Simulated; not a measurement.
# Tl2Br8Zr2, PBE with spin-orbit coupling: a self-consistent calculation at fixed positions

Program: an electronic-structure code (development build), plane waves with its own PAW datasets. The cell is a known structure type with other elements put in, at an estimated volume. It was generated, and needn't be a real material.

## Input

Lengths are in Å, energies in eV and positions fractional. Keys for the starting density, mixing and convergence are left out.

```yaml
crystal:
  lattice:
    - [0.0, 6.81245, 0.0]
    - [6.81245, 0.0, 0.0]
    - [3.406225, 3.406225, -7.575045]
  atoms:
    - { symbol: Tl, position: [0.375, 0.125, 0.75] }
    - { symbol: Tl, position: [0.625, 0.875, 0.25] }
    - { symbol: Br, position: [0.7084, 0.3717, 0.5796] }
    - { symbol: Br, position: [0.8717, 0.712, 0.0796] }
    - { symbol: Br, position: [0.212, 0.0487, 0.5796] }
    - { symbol: Br, position: [0.5487, 0.2084, 0.0796] }
    - { symbol: Br, position: [0.2916, 0.6283, 0.4204] }
    - { symbol: Br, position: [0.1283, 0.288, 0.9204] }
    - { symbol: Br, position: [0.788, 0.9513, 0.4204] }
    - { symbol: Br, position: [0.4513, 0.7916, 0.9204] }
    - { symbol: Zr, position: [0.875, 0.625, 0.75] }
    - { symbol: Zr, position: [0.125, 0.375, 0.25] }
kpoints:
  mp_grid: { grid: [3, 3, 3], shift: [0.0, 0.0, 0.0] }
magnetization:
  noncollinear: true
  spin_orbit: true
scf:
  occupations: { method: fermi_dirac }
hamiltonian:
  pseudopotentials: { kind: paw_fr }
  xc: pbe
basis:
  ecutwfc: 420
```

## Result

- Free energy: -53596.6227 eV per cell, -4466.3852 eV per atom (its zero depends on the PAW datasets)
- Energy extrapolated to zero smearing: -53596.3718 eV per cell
- Valence electrons: 106
- k-points at the start of the run: 27 (the crystal's symmetry wasn't imposed)
- Spin: spinor wavefunctions, with every site's spin moment under 0.01 μB

Electrons near each atom are the smooth valence density's integral over a sphere (radii in Å: Tl 1.40, Br 1.40, Zr 1.40). The spheres may overlap, only waves up to 11 Å⁻¹ are summed, and the values aren't ionic charges.

| Atom | Electrons |
|---|---|
| Tl 1 | 11.81 |
| Tl 2 | 11.81 |
| Br 3 | 6.20 |
| Br 4 | 6.20 |
| Br 5 | 6.20 |
| Br 6 | 6.20 |
| Br 7 | 6.20 |
| Br 8 | 6.20 |
| Br 9 | 6.20 |
| Br 10 | 6.20 |
| Zr 11 | 9.72 |
| Zr 12 | 9.72 |

Long-wave Fourier components of the smooth valence density, as its integral over the cell times exp(-iG·r), in electrons:

| h k l | d, Å | Re | Im |
|---|---|---|---|
| 0 1 0 | 6.213 | 4.87 | 0.00 |
| 0 1 1 | 6.213 | 4.87 | 0.00 |
| 1 0 0 | 6.213 | -4.87 | 0.00 |
| 1 0 1 | 6.213 | 4.87 | 0.00 |
| 1 1 0 | 4.065 | -33.2 | 0.00 |
| 1 1 2 | 4.065 | 33.2 | 0.00 |
| 1 -1 1 | 4.065 | 33.2 | 0.00 |
| 1 -1 -1 | 4.065 | -33.2 | 0.00 |
| 0 1 2 | 4.057 | -7.75 | 0.00 |
| 0 1 -1 | 4.057 | -7.75 | 0.00 |
| 1 0 2 | 4.057 | 7.75 | 0.00 |
| 1 0 -1 | 4.057 | -7.75 | 0.00 |
| 0 0 2 | 3.788 | -14.3 | 0.00 |
| 0 2 1 | 3.406 | 8.73 | 0.00 |

A later search on this cell and these settings reached a state 56 meV per atom lower, so the state above isn't the ground state.
